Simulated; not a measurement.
# As2Mn2O7, r2SCAN: a self-consistent calculation at fixed positions

Program: an electronic-structure code (development build), plane waves with its own PAW datasets. The cell is strained, with displaced atoms. It was generated, and needn't be a real material.

## Input

Lengths are in Å, energies in eV and positions fractional. Keys for the starting density, mixing and convergence are left out.

```yaml
crystal:
  lattice:
    - [3.382419, 4.575872, -0.122539]
    - [3.328005, -4.533953, -0.05791]
    - [1.177012, 0.041132, -4.694945]
  atoms:
    - { symbol: As, position: [0.761784, 0.718908, 0.369278] }
    - { symbol: As, position: [0.246568, 0.213369, 0.586601] }
    - { symbol: Mn, position: [0.640259, 0.297041, 0.001531] }
    - { symbol: Mn, position: [0.330168, 0.693951, 0.023624] }
    - { symbol: O, position: [0.622602, 0.602191, 0.699637] }
    - { symbol: O, position: [0.381375, 0.390659, 0.270656] }
    - { symbol: O, position: [0.015932, 0.015549, 0.506969] }
    - { symbol: O, position: [0.598125, 0.940876, 0.247438] }
    - { symbol: O, position: [0.065542, 0.368149, 0.831259] }
    - { symbol: O, position: [0.431917, 0.102314, 0.746082] }
    - { symbol: O, position: [0.933093, 0.640636, 0.178256] }
kpoints:
  mp_grid: { grid: [4, 4, 4], shift: [0.0, 0.5, 0.5] }
magnetization:
  spin_polarized: false
scf:
  occupations: { method: methfessel_paxton, width: 0.199 }
  lower_state_search: "off"
hamiltonian:
  pseudopotentials: { kind: paw }
  xc: r2scan
basis:
  ecutwfc: 500
```

## Result

- Free energy: -21504.2133 eV per cell, -1954.9285 eV per atom (its zero depends on the PAW datasets)
- Energy extrapolated to zero smearing: -21504.1975 eV per cell
- Valence electrons: 102
- k-points at the start of the run: 32
- Spin: not polarised

Electrons near each atom are the smooth valence density's integral over a sphere (radii in Å: As 1.40, Mn 1.40, O 0.95). The spheres may overlap, only waves up to 11 Å⁻¹ are summed, and the values aren't ionic charges.

| Atom | Electrons |
|---|---|
| As 1 | 17.08 |
| As 2 | 17.17 |
| Mn 3 | 14.29 |
| Mn 4 | 14.00 |
| O 5 | 5.89 |
| O 6 | 5.93 |
| O 7 | 5.91 |
| O 8 | 5.64 |
| O 9 | 5.58 |
| O 10 | 5.86 |
| O 11 | 6.17 |

Long-wave Fourier components of the smooth valence density, as its integral over the cell times exp(-iG·r), in electrons:

| h k l | d, Å | Re | Im |
|---|---|---|---|
| 1 0 0 | 5.293 | -15.1 | -0.95 |
| 0 1 0 | 5.252 | -8.51 | -2.07 |
| 0 0 1 | 4.661 | 3.44 | -4.54 |
| 1 -1 0 | 4.554 | 15.6 | -7.14 |
| 1 0 1 | 3.978 | 1.54 | 1.07 |
| 0 1 1 | 3.920 | 6.29 | 4.41 |
| 1 -1 1 | 3.281 | -35.1 | 2.44 |
| 1 -1 -1 | 3.235 | -37.3 | 4.07 |
| 1 1 0 | 3.232 | -11.1 | 0.15 |
| 0 1 -1 | 3.171 | -32.0 | -1.42 |
| 1 0 -1 | 3.159 | -24.7 | 0.34 |
| 1 1 1 | 3.071 | 38.6 | 7.97 |
| 2 -1 0 | 2.757 | 20.6 | 2.57 |
| 1 -2 0 | 2.740 | 10.6 | 1.38 |

This state isn't known to be the ground state.
